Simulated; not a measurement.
# SbMn2Na3O5Ni, r2SCAN: a self-consistent calculation at fixed positions

Program: an electronic-structure code (development build), plane waves with its own PAW datasets. The cell is a crystal's, with a point defect. It was generated, and needn't be a real material.

## Input

Lengths are in Å, energies in eV and positions fractional. Keys for the starting density, mixing and convergence are left out.

```yaml
crystal:
  lattice:
    - [2.76833, 4.883483, -0.017925]
    - [2.773147, -4.886272, 0.013963]
    - [1.879269, 0.017213, -5.49137]
  atoms:
    - { symbol: Sb, position: [0.960145, 0.967525, 0.005844] }
    - { symbol: Mn, position: [0.668347, 0.30593, 0.970089] }
    - { symbol: Mn, position: [0.376914, 0.698266, 0.973682] }
    - { symbol: Na, position: [0.488986, 0.541116, 0.521302] }
    - { symbol: Na, position: [0.88019, 0.160632, 0.533696] }
    - { symbol: Na, position: [0.166527, 0.855572, 0.505315] }
    - { symbol: O, position: [0.642725, 0.947719, 0.187303] }
    - { symbol: O, position: [0.083684, 0.342567, 0.810107] }
    - { symbol: O, position: [0.354286, 0.050356, 0.801364] }
    - { symbol: O, position: [0.983769, 0.643504, 0.236212] }
    - { symbol: O, position: [0.75424, 0.760071, 0.838051] }
    - { symbol: Ni, position: [0.247711, 0.23832, 0.18523] }
kpoints:
  mp_grid: { grid: [4, 4, 4], shift: [0.0, 0.0, 0.0] }
magnetization:
  spin_polarized: false
scf:
  occupations: { method: methfessel_paxton, width: 0.1247 }
  lower_state_search: "off"
hamiltonian:
  pseudopotentials: { kind: paw }
  xc: r2scan
basis:
  ecutwfc: 500
```

## Result

- Free energy: -27453.7887 eV per cell, -2287.8157 eV per atom (its zero depends on the PAW datasets)
- Energy extrapolated to zero smearing: -27453.7944 eV per cell
- Valence electrons: 120
- k-points at the start of the run: 36
- Spin: not polarised

Electrons near each atom are the smooth valence density's integral over a sphere (radii in Å: Sb 1.40, Mn 1.40, Na 1.40, O 0.95, Ni 1.38). The spheres may overlap, only waves up to 11 Å⁻¹ are summed, and the values aren't ionic charges.

| Atom | Electrons |
|---|---|
| Sb 1 | 14.77 |
| Mn 2 | 14.34 |
| Mn 3 | 14.58 |
| Na 4 | 8.42 |
| Na 5 | 8.53 |
| Na 6 | 8.54 |
| O 7 | 5.79 |
| O 8 | 5.78 |
| O 9 | 5.68 |
| O 10 | 5.59 |
| O 11 | 5.95 |
| Ni 12 | 18.14 |

Long-wave Fourier components of the smooth valence density, as its integral over the cell times exp(-iG·r), in electrons:

| h k l | d, Å | Re | Im |
|---|---|---|---|
| 0 0 1 | 5.490 | 30.4 | -3.57 |
| 1 -1 0 | 4.885 | 15.4 | 5.26 |
| 0 1 0 | 4.625 | 9.62 | -6.92 |
| 1 0 0 | 4.613 | 1.46 | -9.85 |
| 1 0 1 | 4.175 | -14.9 | -1.23 |
| 0 1 1 | 4.166 | -1.99 | -5.61 |
| 1 -1 1 | 3.661 | -0.58 | -7.90 |
| 1 -1 -1 | 3.638 | 4.82 | 10.2 |
| 0 1 -1 | 3.127 | 8.86 | -2.01 |
| 1 0 -1 | 3.116 | 3.07 | 5.30 |
| 1 -2 0 | 2.770 | 6.90 | 3.72 |
| 2 -1 0 | 2.762 | 4.22 | -11.5 |
| 0 0 2 | 2.745 | 20.2 | -2.73 |
| 1 1 1 | 2.735 | 4.23 | 16.8 |

This state isn't known to be the ground state.
